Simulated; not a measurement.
# HO2, PBE: a self-consistent calculation at fixed positions

Program: an electronic-structure code (development build), plane waves with its own PAW datasets. The cell is a known structure type with other elements put in, then strained and with its atoms displaced. It was generated, and needn't be a real material.

## Input

Lengths are in Å, energies in eV and positions fractional. Keys for the starting density, mixing and convergence are left out.

```yaml
crystal:
  lattice:
    - [0.003447, 2.139998, 2.165779]
    - [2.191682, -0.023046, 2.192272]
    - [2.20053, 2.175339, -0.031895]
  atoms:
    - { symbol: H, position: [0.990836, 0.968765, 0.029067] }
    - { symbol: O, position: [0.274318, 0.251988, 0.237676] }
    - { symbol: O, position: [0.743328, 0.761902, 0.794358] }
kpoints:
  mp_grid: { grid: [7, 7, 7], shift: [0.0, 0.0, 0.5] }
magnetization:
  spin_polarized: false
scf:
  occupations: { method: methfessel_paxton, width: 0.1024 }
  lower_state_search: "off"
hamiltonian:
  pseudopotentials: { kind: paw }
  xc: pbe
basis:
  ecutwfc: 420
```

## Result

- Free energy: -1141.1711 eV per cell, -380.3904 eV per atom (its zero depends on the PAW datasets)
- Energy extrapolated to zero smearing: -1141.1711 eV per cell
- Valence electrons: 13
- k-points at the start of the run: 172
- Spin: not polarised

Electrons near each atom are the smooth valence density's integral over a sphere (radii in Å: H 0.66, O 0.95). The spheres may overlap, only waves up to 11 Å⁻¹ are summed, and the values aren't ionic charges.

| Atom | Electrons |
|---|---|
| H 1 | 0.35 |
| O 2 | 5.22 |
| O 3 | 5.22 |

Long-wave Fourier components of the smooth valence density, as its integral over the cell times exp(-iG·r), in electrons:

| h k l | d, Å | Re | Im |
|---|---|---|---|
| 0 0 1 | 2.554 | 1.64 | -0.20 |
| 0 1 0 | 2.540 | 0.57 | 0.06 |
| 1 1 1 | 2.504 | -0.45 | 0.19 |
| 1 0 0 | 2.499 | -0.36 | 0.06 |
| 1 1 0 | 2.194 | -6.12 | 0.72 |
| 0 1 1 | 2.194 | -5.98 | 0.92 |
| 1 0 1 | 2.169 | -5.99 | 0.96 |
| 0 1 -1 | 1.563 | 3.88 | 0.27 |
| 1 0 -1 | 1.554 | 3.72 | 0.20 |
| 1 2 1 | 1.550 | 3.70 | -0.84 |
| 1 1 2 | 1.547 | 3.53 | -1.06 |
| 1 -1 0 | 1.538 | 3.77 | -0.06 |
| 2 1 1 | 1.522 | 3.56 | -0.87 |
| 1 1 -1 | 1.333 | -0.58 | 0.04 |

This state isn't known to be the ground state.
